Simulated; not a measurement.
# Gd2Mo2C3, PBE: a self-consistent calculation at fixed positions

Program: an electronic-structure code (development build), plane waves with its own PAW datasets. The cell matches entry 8102897 of the Crystallography Open Database, at 1.028 times its volume per atom.

## Input

Lengths are in Å, energies in eV and positions fractional. Keys for the starting density, mixing and convergence are left out.

```yaml
crystal:
  lattice:
    - [0.0, 3.388699, 0.0]
    - [5.99015, -1.694349, 0.0]
    - [2.280052, 0.0, -5.342921]
  atoms:
    - { symbol: Gd, position: [0.39147, 0.78294, 0.81937] }
    - { symbol: Gd, position: [0.60853, 0.21706, 0.18063] }
    - { symbol: Mo, position: [0.15766, 0.31532, 0.6741] }
    - { symbol: Mo, position: [0.84234, 0.68468, 0.3259] }
    - { symbol: C, position: [0.2512, 0.5024, 0.268] }
    - { symbol: C, position: [0.7488, 0.4976, 0.732] }
    - { symbol: C, position: [0.0, 0.0, 0.0] }
kpoints:
  mp_grid: { grid: [6, 3, 4], shift: [0.0, 0.0, 0.0] }
magnetization:
  spin_polarized: false
scf:
  occupations: { method: fermi_dirac }
  lower_state_search: "off"
hamiltonian:
  pseudopotentials: { kind: paw }
  xc: pbe
basis:
  ecutwfc: 420
```

## Result

- Free energy: -29317.2542 eV per cell, -4188.1792 eV per atom (its zero depends on the PAW datasets)
- Energy extrapolated to zero smearing: -29316.4838 eV per cell
- Valence electrons: 76
- k-points at the start of the run: 38
- Spin: not polarised

Electrons near each atom are the smooth valence density's integral over a sphere (radii in Å: Gd 1.40, Mo 1.40, C 1.06). The spheres may overlap, only waves up to 11 Å⁻¹ are summed, and the values aren't ionic charges.

| Atom | Electrons |
|---|---|
| Gd 1 | 15.94 |
| Gd 2 | 15.94 |
| Mo 3 | 12.94 |
| Mo 4 | 12.94 |
| C 5 | 3.86 |
| C 6 | 3.86 |
| C 7 | 3.80 |

Long-wave Fourier components of the smooth valence density, as its integral over the cell times exp(-iG·r), in electrons:

| h k l | d, Å | Re | Im |
|---|---|---|---|
| 0 1 0 | 5.510 | -6.53 | 0.00 |
| 0 0 1 | 5.343 | 4.81 | 0.00 |
| 0 1 1 | 4.920 | 3.18 | 0.00 |
| 0 1 -1 | 3.251 | 14.5 | 0.00 |
| 1 0 0 | 3.239 | -5.68 | 0.00 |
| 1 -1 0 | 3.239 | -5.68 | 0.00 |
| 0 2 1 | 2.969 | -19.1 | 0.00 |
| 1 0 1 | 2.923 | 10.0 | 0.00 |
| 1 -1 -1 | 2.923 | 10.0 | 0.00 |
| 0 1 2 | 2.890 | -18.7 | 0.00 |
| 0 2 0 | 2.755 | -20.8 | 0.00 |
| 0 0 2 | 2.671 | -21.8 | 0.00 |
| 1 0 -1 | 2.638 | -23.9 | 0.00 |
| 1 -1 1 | 2.638 | -23.9 | 0.00 |

This state isn't known to be the ground state.
